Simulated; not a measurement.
# Mg4Sn4Sr4, r2SCAN with spin-orbit coupling: a self-consistent calculation at fixed positions

Program: an electronic-structure code (development build), plane waves with its own PAW datasets. The cell is strained, with displaced atoms. It was generated, and needn't be a real material.

## Input

Lengths are in Å, energies in eV and positions fractional. Keys for the starting density, mixing and convergence are left out.

```yaml
crystal:
  lattice:
    - [8.163566, -0.27148, -0.174797]
    - [-0.163286, 5.002179, 0.043702]
    - [-0.186977, 0.077722, 9.026034]
  atoms:
    - { symbol: Mg, position: [0.643052, 0.261638, 0.072933] }
    - { symbol: Mg, position: [0.856989, 0.748057, 0.573572] }
    - { symbol: Mg, position: [0.138851, 0.250375, 0.429913] }
    - { symbol: Mg, position: [0.359024, 0.77085, 0.935828] }
    - { symbol: Sn, position: [0.293907, 0.253479, 0.104208] }
    - { symbol: Sn, position: [0.219608, 0.759126, 0.618405] }
    - { symbol: Sn, position: [0.775254, 0.232852, 0.391146] }
    - { symbol: Sn, position: [0.721427, 0.747344, 0.899659] }
    - { symbol: Sr, position: [0.517752, 0.272643, 0.685882] }
    - { symbol: Sr, position: [0.984089, 0.755413, 0.17862] }
    - { symbol: Sr, position: [0.010294, 0.249743, 0.821246] }
    - { symbol: Sr, position: [0.493814, 0.759904, 0.306213] }
kpoints:
  mp_grid: { grid: [3, 4, 2], shift: [0.0, 0.5, 0.5] }
magnetization:
  noncollinear: true
  spin_orbit: true
scf:
  occupations: { method: fermi_dirac }
hamiltonian:
  pseudopotentials: { kind: paw_fr }
  xc: r2scan
basis:
  ecutwfc: 500
```

## Result

- Free energy: -46029.6892 eV per cell, -3835.8074 eV per atom (its zero depends on the PAW datasets)
- Energy extrapolated to zero smearing: -46029.6743 eV per cell
- Valence electrons: 136
- k-points at the start of the run: 12
- Spin: spinor wavefunctions, with every site's spin moment under 0.01 μB

Electrons near each atom are the smooth valence density's integral over a sphere (radii in Å: Mg 1.40, Sn 1.40, Sr 1.40). The spheres may overlap, only waves up to 11 Å⁻¹ are summed, and the values aren't ionic charges.

| Atom | Electrons |
|---|---|
| Mg 1 | 8.86 |
| Mg 2 | 8.81 |
| Mg 3 | 8.79 |
| Mg 4 | 8.84 |
| Sn 5 | 12.36 |
| Sn 6 | 12.32 |
| Sn 7 | 12.35 |
| Sn 8 | 12.37 |
| Sr 9 | 8.00 |
| Sr 10 | 8.00 |
| Sr 11 | 8.00 |
| Sr 12 | 8.01 |

Long-wave Fourier components of the smooth valence density, as the integral over the cell of the density times exp(-iG·r), in electrons:

| h k l | d, Å | Re | Im |
|---|---|---|---|
| 0 0 1 | 9.019 | 2.49 | -0.10 |
| 1 0 0 | 8.145 | -1.24 | 1.50 |
| 1 0 -1 | 6.173 | -16.7 | -2.00 |
| 1 0 1 | 5.925 | -13.9 | 1.17 |
| 0 1 0 | 4.994 | 1.53 | 0.05 |
| 0 0 2 | 4.510 | 12.2 | -1.64 |
| 0 1 1 | 4.397 | -17.9 | -0.01 |
| 1 -1 0 | 4.387 | 0.71 | -1.89 |
| 0 1 -1 | 4.341 | 16.2 | 2.11 |
| 1 1 0 | 4.138 | 0.76 | 0.12 |
| 2 0 0 | 4.073 | -19.9 | 0.66 |
| 1 0 -2 | 4.016 | 18.8 | -0.61 |
| 1 -1 -1 | 4.001 | 7.55 | -1.68 |
| 1 -1 1 | 3.891 | 10.4 | -1.81 |

This state isn't known to be the ground state.
